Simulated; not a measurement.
# ErCd2, a composed functional: a self-consistent calculation at fixed positions

Program: an electronic-structure code (development build), plane waves with its own PAW datasets. The cell is a known structure type with other elements put in, at an estimated volume. It was generated, and needn't be a real material.

## Input

Lengths are in Å, energies in eV and positions fractional. Keys for the starting density, mixing and convergence are left out.

```yaml
crystal:
  lattice:
    - [4.972027, 0.0, 0.0]
    - [-2.486014, 4.305905, 0.0]
    - [0.0, 0.0, 3.218366]
  atoms:
    - { symbol: Er, position: [0.0, 0.0, 0.0] }
    - { symbol: Cd, position: [0.3333, 0.6667, 0.5] }
    - { symbol: Cd, position: [0.6666, 0.3333, 0.5] }
kpoints:
  mp_grid: { grid: [3, 3, 3], shift: [0, 0, 0] }
magnetization:
  spin_polarized: false
scf:
  occupations: { method: fermi_dirac }
hamiltonian:
  pseudopotentials: { kind: paw }
  xc: { preset: r2scan0, exx: 0.17 }
basis:
  ecutwfc: 500
```

## Result

The hybrid ran on the mesh above. Its free energy and density were then corrected to a 4×4×6 mesh, by adding the change that an r2SCAN run showed between the two meshes.

- Free energy: -28629.4703 eV per cell, -9543.1568 eV per atom (its zero depends on the PAW datasets)
- Valence electrons: 62
- k-points at the start of the run: 8
- Spin: not polarised

Electrons near each atom are the smooth valence density's integral over a sphere (radii in Å: Er 1.40, Cd 1.40). The spheres may overlap, only waves up to 11 Å⁻¹ are summed, and the values aren't ionic charges.

| Atom | Electrons |
|---|---|
| Er 1 | 20.06 |
| Cd 2 | 18.87 |
| Cd 3 | 18.87 |

Long-wave Fourier components of the smooth valence density, as the integral over the cell of the density times exp(-iG·r), in electrons:

| h k l | d, Å | Re | Im |
|---|---|---|---|
| 0 1 0 | 4.306 | 1.24 | 0.00 |
| 1 0 0 | 4.306 | 1.23 | -0.01 |
| 1 -1 0 | 4.306 | 1.23 | -0.01 |
| 0 0 1 | 3.218 | -13.1 | 0.00 |
| 0 1 1 | 2.578 | 25.2 | 0.00 |
| 0 1 -1 | 2.578 | 25.2 | 0.00 |
| 1 0 1 | 2.578 | 25.2 | 0.00 |
| 1 0 -1 | 2.578 | 25.2 | 0.00 |
| 1 -1 1 | 2.578 | 25.2 | 0.00 |
| 1 -1 -1 | 2.578 | 25.2 | 0.00 |
| 1 1 0 | 2.486 | 35.8 | 0.01 |
| 1 -2 0 | 2.486 | 35.8 | 0.01 |
| 2 -1 0 | 2.486 | 35.8 | 0.01 |
| 0 2 0 | 2.153 | 1.24 | 0.00 |

This state isn't known to be the ground state. Spin polarisation was switched off, and a magnetic state may lie much lower.
